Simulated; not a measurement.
# I4Cu4Se4Si4, r2SCAN: a self-consistent calculation at fixed positions

Program: an electronic-structure code (development build), plane waves with its own PAW datasets. The cell is a known structure type with other elements put in, then strained and with its atoms displaced. It was generated, and needn't be a real material.

## Input

Lengths are in Å, energies in eV and positions fractional. Keys for the starting density, mixing and convergence are left out.

```yaml
crystal:
  lattice:
    - [10.220413, 0.015425, -0.059411]
    - [0.00652, 4.358414, -0.009047]
    - [-0.053907, -0.01942, 9.334388]
  atoms:
    - { symbol: I, position: [0.216478, 0.039356, 0.438854] }
    - { symbol: I, position: [0.76109, 0.967337, 0.535148] }
    - { symbol: Cu, position: [0.105204, 0.942667, 0.215548] }
    - { symbol: Cu, position: [0.384074, 0.016757, 0.212376] }
    - { symbol: Cu, position: [0.581444, 0.999625, 0.791036] }
    - { symbol: Cu, position: [0.898425, 0.016929, 0.799256] }
    - { symbol: I, position: [0.271389, 0.043658, 0.025689] }
    - { symbol: I, position: [0.748477, 0.013482, 0.002704] }
    - { symbol: Se, position: [0.026521, 0.543264, 0.76581] }
    - { symbol: Se, position: [0.483914, 0.431149, 0.772791] }
    - { symbol: Se, position: [0.524462, 0.462919, 0.268317] }
    - { symbol: Se, position: [0.00313, 0.551707, 0.220081] }
    - { symbol: Si, position: [0.2558, 0.520067, 0.754198] }
    - { symbol: Si, position: [0.771352, 0.472627, 0.238077] }
    - { symbol: Si, position: [0.973179, 0.512506, 0.441204] }
    - { symbol: Si, position: [0.477066, 0.497131, 0.526947] }
kpoints:
  mp_grid: { grid: [2, 4, 2], shift: [0.5, 0.0, 0.5] }
magnetization:
  spin_polarized: false
scf:
  occupations: { method: fermi_dirac }
  lower_state_search: "off"
hamiltonian:
  pseudopotentials: { kind: paw }
  xc: r2scan
basis:
  ecutwfc: 500
```

## Result

- Free energy: -81097.4987 eV per cell, -5068.5937 eV per atom (its zero depends on the PAW datasets)
- Energy extrapolated to zero smearing: -81097.3958 eV per cell
- Valence electrons: 224
- k-points at the start of the run: 8
- Spin: not polarised

Electrons near each atom are the smooth valence density's integral over a sphere (radii in Å: I 1.40, Cu 1.40, Se 1.40, Si 1.40). The spheres may overlap, only waves up to 11 Å⁻¹ are summed, and the values aren't ionic charges.

| Atom | Electrons |
|---|---|
| I 1 | 15.14 |
| I 2 | 15.02 |
| Cu 3 | 19.13 |
| Cu 4 | 18.89 |
| Cu 5 | 18.58 |
| Cu 6 | 18.40 |
| I 7 | 15.43 |
| I 8 | 15.13 |
| Se 9 | 15.05 |
| Se 10 | 15.42 |
| Se 11 | 15.06 |
| Se 12 | 15.77 |
| Si 13 | 2.98 |
| Si 14 | 2.95 |
| Si 15 | 3.20 |
| Si 16 | 2.96 |

Long-wave Fourier components of the smooth valence density, as its integral over the cell times exp(-iG·r), in electrons:

| h k l | d, Å | Re | Im |
|---|---|---|---|
| 1 0 0 | 10.220 | 2.13 | -5.15 |
| 0 0 1 | 9.334 | 18.4 | -6.36 |
| 1 0 -1 | 6.932 | 38.0 | 3.79 |
| 1 0 1 | 6.853 | -41.6 | -5.87 |
| 2 0 0 | 5.110 | 19.7 | -2.27 |
| 0 0 2 | 4.667 | -62.9 | 7.32 |
| 2 0 -1 | 4.504 | 8.50 | -3.28 |
| 2 0 1 | 4.460 | -1.83 | 17.4 |
| 0 1 0 | 4.358 | 57.3 | -3.47 |
| 1 0 -2 | 4.264 | 9.61 | 13.0 |
| 1 0 2 | 4.227 | -6.60 | 4.71 |
| 1 1 0 | 4.013 | -3.45 | 20.0 |
| 1 -1 0 | 4.005 | 2.90 | -20.3 |
| 0 1 -1 | 3.955 | 11.1 | -0.61 |

This state isn't known to be the ground state.
